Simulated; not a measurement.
# Pd2Mg2, PBE: a self-consistent calculation at fixed positions

Program: an electronic-structure code (development build), plane waves with its own PAW datasets. The cell is disordered. It was generated, and needn't be a real material.

## Input

Lengths are in Å, energies in eV and positions fractional. Keys for the starting density, mixing and convergence are left out.

```yaml
crystal:
  lattice:
    - [4.731474, -0.147445, -0.098919]
    - [-0.172111, 3.943218, 0.313934]
    - [0.694003, -0.013724, 3.661131]
  atoms:
    - { symbol: Pd, position: [0.948184, 0.603999, 0.568197] }
    - { symbol: Pd, position: [0.588294, 0.069457, 0.618354] }
    - { symbol: Mg, position: [0.468899, 0.584883, 0.209483] }
    - { symbol: Mg, position: [0.076391, 0.056155, 0.009515] }
kpoints:
  mp_grid: { grid: [4, 5, 5], shift: [0.0, 0.0, 0.5] }
magnetization:
  spin_polarized: false
scf:
  occupations: { method: fermi_dirac }
  lower_state_search: "off"
hamiltonian:
  pseudopotentials: { kind: paw }
  xc: pbe
basis:
  ecutwfc: 420
```

## Result

- Free energy: -17795.0737 eV per cell, -4448.7684 eV per atom (its zero depends on the PAW datasets)
- Energy extrapolated to zero smearing: -17795.0515 eV per cell
- Valence electrons: 56
- k-points at the start of the run: 51
- Spin: not polarised

Electrons near each atom are the smooth valence density's integral over a sphere (radii in Å: Pd 1.40, Mg 1.40). The spheres may overlap, only waves up to 11 Å⁻¹ are summed, and the values aren't ionic charges.

| Atom | Electrons |
|---|---|
| Pd 1 | 17.40 |
| Pd 2 | 17.40 |
| Mg 3 | 9.14 |
| Mg 4 | 9.12 |

Long-wave Fourier components of the smooth valence density, as its integral over the cell times exp(-iG·r), in electrons:

| h k l | d, Å | Re | Im |
|---|---|---|---|
| 1 0 0 | 4.651 | 0.66 | 7.11 |
| 0 1 0 | 3.935 | 2.19 | 3.90 |
| 0 0 1 | 3.663 | -12.4 | 6.67 |
| 1 0 1 | 3.153 | -5.68 | -7.59 |
| 1 -1 0 | 3.144 | -6.19 | -4.73 |
| 1 1 0 | 2.881 | -5.58 | 5.61 |
| 0 1 1 | 2.795 | 9.18 | 4.32 |
| 1 0 -1 | 2.664 | 8.34 | -14.6 |
| 0 1 -1 | 2.580 | 1.85 | -11.9 |
| 1 1 1 | 2.471 | 8.98 | -27.7 |
| 1 -1 1 | 2.450 | 26.0 | -7.00 |
| 1 -1 -1 | 2.327 | 12.2 | 19.3 |
| 2 0 0 | 2.325 | 20.6 | -5.37 |
| 2 0 1 | 2.136 | 1.05 | -3.85 |

This state isn't known to be the ground state.
